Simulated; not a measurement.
# GdRh, r2SCAN +U: a self-consistent calculation at fixed positions

Program: an electronic-structure code (development build), plane waves with its own PAW datasets. The cell matches entry 1523669 of the Crystallography Open Database, at 1.048 times its volume per atom.

## Input

Lengths are in Å, energies in eV and positions fractional. Keys for the starting density, mixing and convergence are left out.

```yaml
crystal:
  lattice:
    - [3.48939732, 0.0, 0.0]
    - [0.0, 3.48939732, 0.0]
    - [0.0, 0.0, 3.48939732]
  atoms:
    - { symbol: Gd, position: [0.0, 0.0, 0.0] }
    - { symbol: Rh, position: [0.5, 0.5, 0.5] }
kpoints:
  mp_grid: { grid: [5, 5, 5], shift: [0.5, 0.5, 0.5] }
magnetization:
  spin_polarized: true
scf:
  occupations: { method: fermi_dirac }
hamiltonian:
  pseudopotentials: { kind: paw }
  xc: r2scan
  hubbard:
    projectors: all-electron-ortho-atomic
    sites: [{ species: Gd, l: f, u_eff: 5.55 }]
basis:
  ecutwfc: 500
```

## Result

- Free energy: -15762.8146 eV per cell, -7881.4073 eV per atom (its zero depends on the PAW datasets)
- Energy extrapolated to zero smearing: -15762.7921 eV per cell
- Valence electrons: 35
- k-points at the start of the run: 10
- Spin: collinear
- Total spin moment of the cell: about 6.9 μB

Electrons near each atom are the smooth valence density's integral over a sphere (radii in Å: Gd 1.40, Rh 1.40). The spheres may overlap, only waves up to 11 Å⁻¹ are summed, and the values aren't ionic charges. The spin moments are the program's own, from other spheres that don't overlap.

| Atom | Electrons | Spin moment, μB |
|---|---|---|
| Gd 1 | 15.76 | 7.20 |
| Rh 2 | 16.21 | -0.64 |

Eigenvalues of the Hubbard occupation matrices (spin up; spin down):

- Gd 1 4f: 1.00 1.00 1.00 1.00 1.00 1.00 1.00; 0.00 0.00 0.00 0.00 0.00 0.00 0.01

Long-wave Fourier components of the smooth valence density, as its integral over the cell times exp(-iG·r), in electrons:

| h k l | d, Å | Re | Im |
|---|---|---|---|
| 0 0 1 | 3.489 | -0.38 | 0.00 |
| 0 1 0 | 3.489 | -0.38 | 0.00 |
| 1 0 0 | 3.489 | -0.38 | 0.00 |
| 0 1 1 | 2.467 | 17.4 | 0.00 |
| 0 1 -1 | 2.467 | 17.4 | 0.00 |
| 1 0 1 | 2.467 | 17.4 | 0.00 |
| 1 0 -1 | 2.467 | 17.4 | 0.00 |
| 1 1 0 | 2.467 | 17.4 | 0.00 |
| 1 -1 0 | 2.467 | 17.4 | 0.00 |
| 1 1 1 | 2.015 | -0.08 | 0.00 |
| 1 1 -1 | 2.015 | -0.08 | 0.00 |
| 1 -1 1 | 2.015 | -0.08 | 0.00 |
| 1 -1 -1 | 2.015 | -0.08 | 0.00 |
| 0 0 2 | 1.745 | 10.3 | 0.00 |

This state isn't known to be the ground state.
